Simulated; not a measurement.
# Sb4Sr4Li4, r2SCAN: a self-consistent calculation at fixed positions

Program: an electronic-structure code (development build), plane waves with its own PAW datasets. The cell is a known structure type with other elements put in, then strained and with its atoms displaced. It was generated, and needn't be a real material.

## Input

Lengths are in Å, energies in eV and positions fractional. Keys for the starting density, mixing and convergence are left out.

```yaml
crystal:
  lattice:
    - [7.749747, 0.01999, -0.183833]
    - [0.011807, 4.512829, -7.0e-06]
    - [-0.193318, -1.3e-05, 8.334116]
  atoms:
    - { symbol: Sb, position: [0.266473, 0.243119, 0.378725] }
    - { symbol: Sb, position: [0.224994, 0.751946, 0.888173] }
    - { symbol: Sb, position: [0.774874, 0.258068, 0.102052] }
    - { symbol: Sb, position: [0.746445, 0.76378, 0.605505] }
    - { symbol: Sr, position: [0.997969, 0.222706, 0.710244] }
    - { symbol: Sr, position: [0.481976, 0.758569, 0.206659] }
    - { symbol: Sr, position: [0.482332, 0.235135, 0.808715] }
    - { symbol: Sr, position: [0.99671, 0.75074, 0.275372] }
    - { symbol: Li, position: [0.159645, 0.25054, 0.075032] }
    - { symbol: Li, position: [0.343295, 0.736981, 0.554331] }
    - { symbol: Li, position: [0.653863, 0.247011, 0.427926] }
    - { symbol: Li, position: [0.846238, 0.76443, 0.919155] }
kpoints:
  mp_grid: { grid: [3, 4, 2], shift: [0.0, 0.5, 0.0] }
magnetization:
  spin_polarized: false
scf:
  occupations: { method: fermi_dirac, width: 0.0261 }
  lower_state_search: "off"
hamiltonian:
  pseudopotentials: { kind: paw }
  xc: r2scan
basis:
  ecutwfc: 500
```

## Result

- Free energy: -41049.4905 eV per cell, -3420.7909 eV per atom (its zero depends on the PAW datasets)
- Energy extrapolated to zero smearing: -41049.4905 eV per cell
- Valence electrons: 112
- k-points at the start of the run: 12
- Spin: not polarised

Electrons near each atom are the smooth valence density's integral over a sphere (radii in Å: Sb 1.40, Sr 1.40, Li 1.40). The spheres may overlap, only waves up to 11 Å⁻¹ are summed, and the values aren't ionic charges.

| Atom | Electrons |
|---|---|
| Sb 1 | 13.38 |
| Sb 2 | 13.39 |
| Sb 3 | 13.34 |
| Sb 4 | 13.34 |
| Sr 5 | 8.13 |
| Sr 6 | 8.09 |
| Sr 7 | 8.08 |
| Sr 8 | 8.12 |
| Li 9 | 2.84 |
| Li 10 | 2.72 |
| Li 11 | 2.72 |
| Li 12 | 2.81 |

Long-wave Fourier components of the smooth valence density, as the integral over the cell of the density times exp(-iG·r), in electrons:

| h k l | d, Å | Re | Im |
|---|---|---|---|
| 0 0 1 | 8.327 | 2.47 | -1.00 |
| 1 0 0 | 7.743 | 2.66 | -1.59 |
| 1 0 -1 | 5.808 | 2.73 | -2.15 |
| 1 0 1 | 5.542 | 0.14 | 0.22 |
| 0 1 0 | 4.513 | 3.30 | 0.08 |
| 0 0 2 | 4.164 | -7.81 | 1.02 |
| 0 1 1 | 3.968 | -9.46 | 0.65 |
| 0 1 -1 | 3.967 | 7.23 | -3.15 |
| 1 1 0 | 3.908 | 0.00 | 1.10 |
| 1 -1 0 | 3.890 | 0.44 | -0.99 |
| 2 0 0 | 3.872 | -21.7 | 4.81 |
| 1 0 -2 | 3.741 | -37.3 | 6.57 |
| 1 0 2 | 3.597 | 34.0 | 0.98 |
| 2 0 -1 | 3.575 | -1.48 | -0.38 |

This state isn't known to be the ground state.
